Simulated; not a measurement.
# Os4Se8, PBE: a self-consistent calculation at fixed positions

Program: an electronic-structure code (development build), plane waves with its own PAW datasets. The cell is a known structure type with other elements put in, at an estimated volume. It was generated, and needn't be a real material.

## Input

Lengths are in Å, energies in eV and positions fractional. Keys for the starting density, mixing and convergence are left out.

```yaml
crystal:
  lattice:
    - [0.0, 0.0, 5.74892003]
    - [4.75015487, -2.94667811, 2.87446051]
    - [9.50030975, 5.89335621, -5.74892103]
  atoms:
    - { symbol: Os, position: [0.25, 0.0, 0.0] }
    - { symbol: Os, position: [0.25, 0.0, 0.5] }
    - { symbol: Os, position: [0.75, 0.0, 0.0] }
    - { symbol: Os, position: [0.75, 0.0, 0.5] }
    - { symbol: Se, position: [0.21163, 0.91179, 0.167525] }
    - { symbol: Se, position: [0.21163, 0.91179, 0.667525] }
    - { symbol: Se, position: [0.78837, 0.08821, 0.332475] }
    - { symbol: Se, position: [0.78837, 0.08821, 0.832475] }
    - { symbol: Se, position: [0.28837, 0.33505, 0.455895] }
    - { symbol: Se, position: [0.28837, 0.33505, 0.955895] }
    - { symbol: Se, position: [0.71163, 0.66495, 0.044105] }
    - { symbol: Se, position: [0.71163, 0.66495, 0.544105] }
kpoints:
  mp_grid: { grid: [5, 4, 2], shift: [0.0, 0.0, 0.5] }
magnetization:
  spin_polarized: true
  magnetic_field: 195.09
scf:
  occupations: { method: fermi_dirac }
hamiltonian:
  pseudopotentials: { kind: paw }
  xc: pbe
basis:
  ecutwfc: 420
```

## Result

- Free energy: -89286.7131 eV per cell, -7440.5594 eV per atom (its zero depends on the PAW datasets)
- Energy extrapolated to zero smearing: -89286.5662 eV per cell
- Valence electrons: 192
- k-points at the start of the run: 20
- Spin: collinear
- Total spin moment of the cell: about 0.1 μB

Electrons near each atom are the smooth valence density's integral over a sphere (radii in Å: Os 1.40, Se 1.40). The spheres may overlap, only waves up to 11 Å⁻¹ are summed, and the values aren't ionic charges. The spin moments are the program's own, from other spheres that don't overlap.

| Atom | Electrons | Spin moment, μB |
|---|---|---|
| Os 1 | 15.51 | 0.01 |
| Os 2 | 15.51 | 0.01 |
| Os 3 | 15.51 | 0.01 |
| Os 4 | 15.51 | 0.01 |
| Se 5 | 15.47 | 0.00 |
| Se 6 | 15.47 | 0.00 |
| Se 7 | 15.47 | 0.00 |
| Se 8 | 15.47 | 0.00 |
| Se 9 | 15.47 | 0.00 |
| Se 10 | 15.47 | 0.00 |
| Se 11 | 15.47 | 0.00 |
| Se 12 | 15.47 | 0.00 |

Long-wave Fourier components of the smooth valence density, as its integral over the cell times exp(-iG·r), in electrons:

| h k l | d, Å | Re | Im |
|---|---|---|---|
| 0 0 2 | 5.008 | 69.8 | 0.00 |
| 0 1 0 | 5.008 | 69.8 | 0.00 |
| 0 1 2 | 4.750 | 52.2 | 0.00 |
| 1 0 -4 | 3.110 | -86.1 | 0.00 |
| 1 1 2 | 3.110 | -86.1 | 0.00 |
| 1 2 0 | 3.110 | 86.1 | 0.00 |
| 1 -1 -2 | 3.110 | 86.1 | 0.00 |
| 0 1 -2 | 2.947 | -40.3 | 0.00 |
| 2 1 -2 | 2.874 | 49.4 | 0.00 |
| 0 1 4 | 2.789 | 19.8 | 0.00 |
| 0 2 2 | 2.789 | 19.8 | 0.00 |
| 1 0 2 | 2.528 | -25.1 | 0.00 |
| 1 1 -4 | 2.528 | -25.1 | 0.00 |
| 1 -1 0 | 2.528 | 25.1 | 0.00 |

This state isn't known to be the ground state.
